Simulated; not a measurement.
# GeI3Mn, revPBE: a self-consistent calculation at fixed positions

Program: an electronic-structure code (development build), plane waves with its own PAW datasets. The cell is a known structure type with other elements put in, then strained and with its atoms displaced. It was generated, and needn't be a real material.

## Input

Lengths are in Å, energies in eV and positions fractional. Keys for the starting density, mixing and convergence are left out.

```yaml
crystal:
  lattice:
    - [6.349269, 0.026059, 0.058619]
    - [0.026059, 6.278287, 0.201553]
    - [0.058619, 0.201553, 6.27367]
  atoms:
    - { symbol: Ge, position: [0.484419, 0.497991, 0.54617] }
    - { symbol: I, position: [0.997466, 0.456115, 0.530603] }
    - { symbol: I, position: [0.479438, 0.992819, 0.535388] }
    - { symbol: I, position: [0.481314, 0.486198, 0.007492] }
    - { symbol: Mn, position: [0.980416, 0.042003, 0.986143] }
kpoints:
  mp_grid: { grid: [3, 3, 3], shift: [0.0, 0.0, 0.0] }
magnetization:
  spin_polarized: false
scf:
  occupations: { method: fermi_dirac }
  lower_state_search: "off"
hamiltonian:
  pseudopotentials: { kind: paw }
  xc: revpbe
basis:
  ecutwfc: 420
```

## Result

- Free energy: -30754.0327 eV per cell, -6150.8065 eV per atom (its zero depends on the PAW datasets)
- Energy extrapolated to zero smearing: -30753.6903 eV per cell
- Valence electrons: 80
- k-points at the start of the run: 14
- Spin: not polarised

Electrons near each atom are the smooth valence density's integral over a sphere (radii in Å: Ge 1.40, I 1.40, Mn 1.40). The spheres may overlap, only waves up to 11 Å⁻¹ are summed, and the values aren't ionic charges.

| Atom | Electrons |
|---|---|
| Ge 1 | 12.30 |
| I 2 | 15.03 |
| I 3 | 15.05 |
| I 4 | 15.03 |
| Mn 5 | 13.59 |

Long-wave Fourier components of the smooth valence density, as its integral over the cell times exp(-iG·r), in electrons:

| h k l | d, Å | Re | Im |
|---|---|---|---|
| 1 0 0 | 6.348 | -13.8 | -3.02 |
| 0 1 0 | 6.268 | -13.8 | -8.35 |
| 0 0 1 | 6.263 | -12.9 | 10.2 |
| 0 1 1 | 4.580 | 9.88 | -2.39 |
| 1 0 1 | 4.500 | 10.1 | 0.59 |
| 1 1 0 | 4.477 | 10.6 | -3.94 |
| 1 -1 0 | 4.444 | 9.86 | 8.30 |
| 1 0 -1 | 4.418 | 9.15 | 4.32 |
| 0 1 -1 | 4.295 | 8.23 | -0.21 |
| 1 1 1 | 3.748 | 36.7 | 3.76 |
| 1 -1 -1 | 3.682 | 35.9 | 3.19 |
| 1 -1 1 | 3.570 | 33.3 | 0.48 |
| 1 1 -1 | 3.545 | 33.4 | 6.02 |
| 2 0 0 | 3.174 | 51.2 | 10.0 |

This state isn't known to be the ground state.
